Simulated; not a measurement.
# Cl2OCr4, PBE: a self-consistent calculation at fixed positions

Program: an electronic-structure code (development build), plane waves with its own PAW datasets. The cell is a known structure type with other elements put in, at an estimated volume. It was generated, and needn't be a real material.

## Input

Lengths are in Å, energies in eV and positions fractional. Keys for the starting density, mixing and convergence are left out.

```yaml
crystal:
  lattice:
    - [0.0, 4.11403318, 0.0]
    - [4.11403318, 0.0, 0.0]
    - [2.05701659, 2.05701659, -6.51791575]
  atoms:
    - { symbol: Cl, position: [0.35614, 0.35614, 0.28772] }
    - { symbol: Cl, position: [0.64386, 0.64386, 0.71228] }
    - { symbol: O, position: [0.0, 0.0, 0.0] }
    - { symbol: Cr, position: [0.15489, 0.15489, 0.69022], spin: 3, spin_axis: [-0.63645, 0.7693, 0.05582] }
    - { symbol: Cr, position: [0.84511, 0.84511, 0.30978], spin: 3, spin_axis: [-0.46737, 0.1425, 0.8725] }
    - { symbol: Cr, position: [0.5, 0.0, 0.0], spin: 3, spin_axis: [-0.07413, 0.50327, -0.86094] }
    - { symbol: Cr, position: [0.0, 0.5, 0.0], spin: 3, spin_axis: [-0.95667, 0.13521, 0.25789] }
kpoints:
  mp_grid: { grid: [5, 5, 3], shift: [0.5, 0.5, 0.5] }
magnetization:
  noncollinear: true
  spin_orbit: false
scf:
  occupations: { method: fermi_dirac }
hamiltonian:
  pseudopotentials: { kind: paw }
  xc: pbe
basis:
  ecutwfc: 420
```

## Result

- Free energy: -16234.5478 eV per cell, -2319.2211 eV per atom (its zero depends on the PAW datasets)
- Energy extrapolated to zero smearing: -16234.5109 eV per cell
- Valence electrons: 76
- k-points at the start of the run: 75
- Spin: spinor wavefunctions
- Total spin moment of the cell: about (-0.5, 2.7, 2.7) μB

Electrons near each atom are the smooth valence density's integral over a sphere (radii in Å: Cl 1.28, O 0.95, Cr 1.40). The spheres may overlap, only waves up to 11 Å⁻¹ are summed, and the values aren't ionic charges. The spin moments are the program's own, under a smooth weight round each atom that overlaps its neighbours', so an atom can show some of a neighbour's spin and they needn't add up to the total.

| Atom | Electrons | Spin moment (x, y, z), μB |
|---|---|---|
| Cl 1 | 6.24 | 0.00, 0.02, 0.02 |
| Cl 2 | 6.24 | 0.00, 0.02, 0.02 |
| O 3 | 5.81 | 0.00, 0.02, 0.02 |
| Cr 4 | 13.13 | -0.42, 2.46, 2.45 |
| Cr 5 | 13.13 | -0.43, 2.46, 2.45 |
| Cr 6 | 13.41 | 2.25, -0.22, -2.20 |
| Cr 7 | 13.41 | -1.76, -2.56, -0.57 |

Long-wave Fourier components of the smooth valence density, as its integral over the cell times exp(-iG·r), in electrons:

| h k l | d, Å | Re | Im |
|---|---|---|---|
| 0 0 1 | 6.518 | 18.9 | 0.00 |
| 0 1 0 | 3.923 | 11.5 | 0.00 |
| 0 1 1 | 3.923 | 11.5 | 0.00 |
| 1 0 0 | 3.923 | 11.5 | 0.00 |
| 1 0 1 | 3.923 | 11.5 | 0.00 |
| 0 0 2 | 3.259 | 2.92 | 0.00 |
| 0 1 2 | 2.987 | -7.70 | 0.00 |
| 0 1 -1 | 2.987 | -7.70 | 0.00 |
| 1 0 2 | 2.987 | -7.70 | 0.00 |
| 1 0 -1 | 2.987 | -7.70 | 0.00 |
| 1 1 1 | 2.909 | 10.9 | 0.00 |
| 1 -1 0 | 2.909 | 10.9 | 0.00 |
| 1 1 0 | 2.656 | -21.0 | 0.00 |
| 1 1 2 | 2.656 | -21.0 | 0.00 |

This state isn't known to be the ground state.
